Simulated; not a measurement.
# PdO2Ag2F, PBE: a self-consistent calculation at fixed positions

Program: an electronic-structure code (development build), plane waves with its own PAW datasets. The cell is a crystal's, with a point defect. It was generated, and needn't be a real material.

## Input

Lengths are in Å, energies in eV and positions fractional. Keys for the starting density, mixing and convergence are left out.

```yaml
crystal:
  lattice:
    - [-0.002914, 3.142605, 0.004454]
    - [4.719655, -0.004413, 0.036198]
    - [2.319045, 1.561768, -5.192326]
  atoms:
    - { symbol: Pd, position: [0.996417, 0.004865, 0.009313] }
    - { symbol: O, position: [0.338678, 0.828901, 0.301522] }
    - { symbol: O, position: [0.647975, 0.092887, 0.749212] }
    - { symbol: Ag, position: [0.348949, 0.366019, 0.301886] }
    - { symbol: Ag, position: [0.663259, 0.662159, 0.713957] }
    - { symbol: F, position: [0.033798, 0.433702, 0.05494] }
kpoints:
  mp_grid: { grid: [6, 4, 4], shift: [0.0, 0.5, 0.0] }
magnetization:
  spin_polarized: false
scf:
  occupations: { method: fermi_dirac }
  lower_state_search: "off"
hamiltonian:
  pseudopotentials: { kind: paw }
  xc: pbe
basis:
  ecutwfc: 420
```

## Result

- Free energy: -24089.7891 eV per cell, -4014.9648 eV per atom (its zero depends on the PAW datasets)
- Energy extrapolated to zero smearing: -24089.7370 eV per cell
- Valence electrons: 75
- k-points at the start of the run: 48
- Spin: not polarised

Electrons near each atom are the smooth valence density's integral over a sphere (radii in Å: Pd 1.40, O 0.95, Ag 1.40, F 0.96). The spheres may overlap, only waves up to 11 Å⁻¹ are summed, and the values aren't ionic charges.

| Atom | Electrons |
|---|---|
| Pd 1 | 17.31 |
| O 2 | 5.49 |
| O 3 | 5.54 |
| Ag 4 | 18.27 |
| Ag 5 | 17.96 |
| F 6 | 6.80 |

Long-wave Fourier components of the smooth valence density, as its integral over the cell times exp(-iG·r), in electrons:

| h k l | d, Å | Re | Im |
|---|---|---|---|
| 0 0 1 | 5.212 | 10.6 | -2.35 |
| 0 1 0 | 4.324 | -2.85 | 0.43 |
| 0 1 1 | 4.275 | -4.04 | 1.42 |
| 1 0 0 | 3.011 | -2.01 | -0.54 |
| 1 0 1 | 3.006 | -6.61 | -1.05 |
| 0 1 -1 | 2.819 | 23.2 | -6.92 |
| 0 1 2 | 2.778 | 20.2 | -3.81 |
| 1 -1 0 | 2.618 | 21.1 | 6.19 |
| 1 1 1 | 2.613 | 19.7 | -4.95 |
| 0 0 2 | 2.606 | -12.2 | -0.08 |
| 0 2 1 | 2.360 | 40.1 | -1.28 |
| 1 1 0 | 2.346 | -0.65 | 0.31 |
| 1 -1 1 | 2.345 | 2.30 | 3.66 |
| 1 0 -1 | 2.334 | 39.4 | 2.86 |

This state isn't known to be the ground state.
